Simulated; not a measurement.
# Si4W2Rh2, PBE: a self-consistent calculation at fixed positions

Program: an electronic-structure code (development build), plane waves with its own PAW datasets. The cell is a known structure type with other elements put in, then strained and with its atoms displaced. It was generated, and needn't be a real material.

## Input

Lengths are in Å, energies in eV and positions fractional. Keys for the starting density, mixing and convergence are left out.

```yaml
crystal:
  lattice:
    - [3.874495, -0.010962, 0.00062]
    - [1.959331, -7.825667, -0.024576]
    - [-0.000609, -0.012142, -3.770458]
  atoms:
    - { symbol: Si, position: [0.294506, 0.473997, 0.238326] }
    - { symbol: Si, position: [0.71141, 0.525269, 0.71648] }
    - { symbol: W, position: [0.116875, 0.773528, 0.739417] }
    - { symbol: W, position: [0.899071, 0.231807, 0.271727] }
    - { symbol: Si, position: [0.449847, 0.113618, 0.736244] }
    - { symbol: Si, position: [0.578121, 0.89443, 0.288151] }
    - { symbol: Rh, position: [0.67576, 0.632567, 0.245968] }
    - { symbol: Rh, position: [0.299907, 0.383809, 0.725703] }
kpoints:
  mp_grid: { grid: [5, 3, 5], shift: [0.5, 0.5, 0.0] }
magnetization:
  spin_polarized: false
scf:
  occupations: { method: fermi_dirac }
  lower_state_search: "off"
hamiltonian:
  pseudopotentials: { kind: paw }
  xc: pbe
basis:
  ecutwfc: 420
```

## Result

- Free energy: -36111.4257 eV per cell, -4513.9282 eV per atom (its zero depends on the PAW datasets)
- Energy extrapolated to zero smearing: -36111.3291 eV per cell
- Valence electrons: 78
- k-points at the start of the run: 38
- Spin: not polarised

Electrons near each atom are the smooth valence density's integral over a sphere (radii in Å: Si 1.40, W 1.40, Rh 1.40). The spheres may overlap, only waves up to 11 Å⁻¹ are summed, and the values aren't ionic charges.

| Atom | Electrons |
|---|---|
| Si 1 | 5.54 |
| Si 2 | 5.49 |
| W 3 | 12.24 |
| W 4 | 12.25 |
| Si 5 | 3.82 |
| Si 6 | 3.95 |
| Rh 7 | 17.62 |
| Rh 8 | 17.72 |

Long-wave Fourier components of the smooth valence density, as its integral over the cell times exp(-iG·r), in electrons:

| h k l | d, Å | Re | Im |
|---|---|---|---|
| 0 1 0 | 7.820 | -20.5 | 0.96 |
| 0 2 0 | 3.910 | -13.6 | 0.57 |
| 0 0 1 | 3.770 | -4.38 | -0.08 |
| 1 1 0 | 3.766 | 0.65 | -0.76 |
| 1 0 0 | 3.756 | 0.35 | -1.13 |
| 0 1 1 | 3.405 | 2.25 | 1.33 |
| 0 1 -1 | 3.388 | -0.70 | 2.26 |
| 1 2 0 | 3.118 | 10.4 | 0.39 |
| 1 -1 0 | 3.101 | 12.2 | 2.93 |
| 0 2 1 | 2.723 | -19.7 | 0.31 |
| 0 2 -1 | 2.705 | 21.5 | -3.69 |
| 1 1 1 | 2.666 | -25.4 | -0.78 |
| 1 0 -1 | 2.663 | -25.1 | 0.09 |
| 1 1 -1 | 2.663 | 25.1 | -1.17 |

This state isn't known to be the ground state.
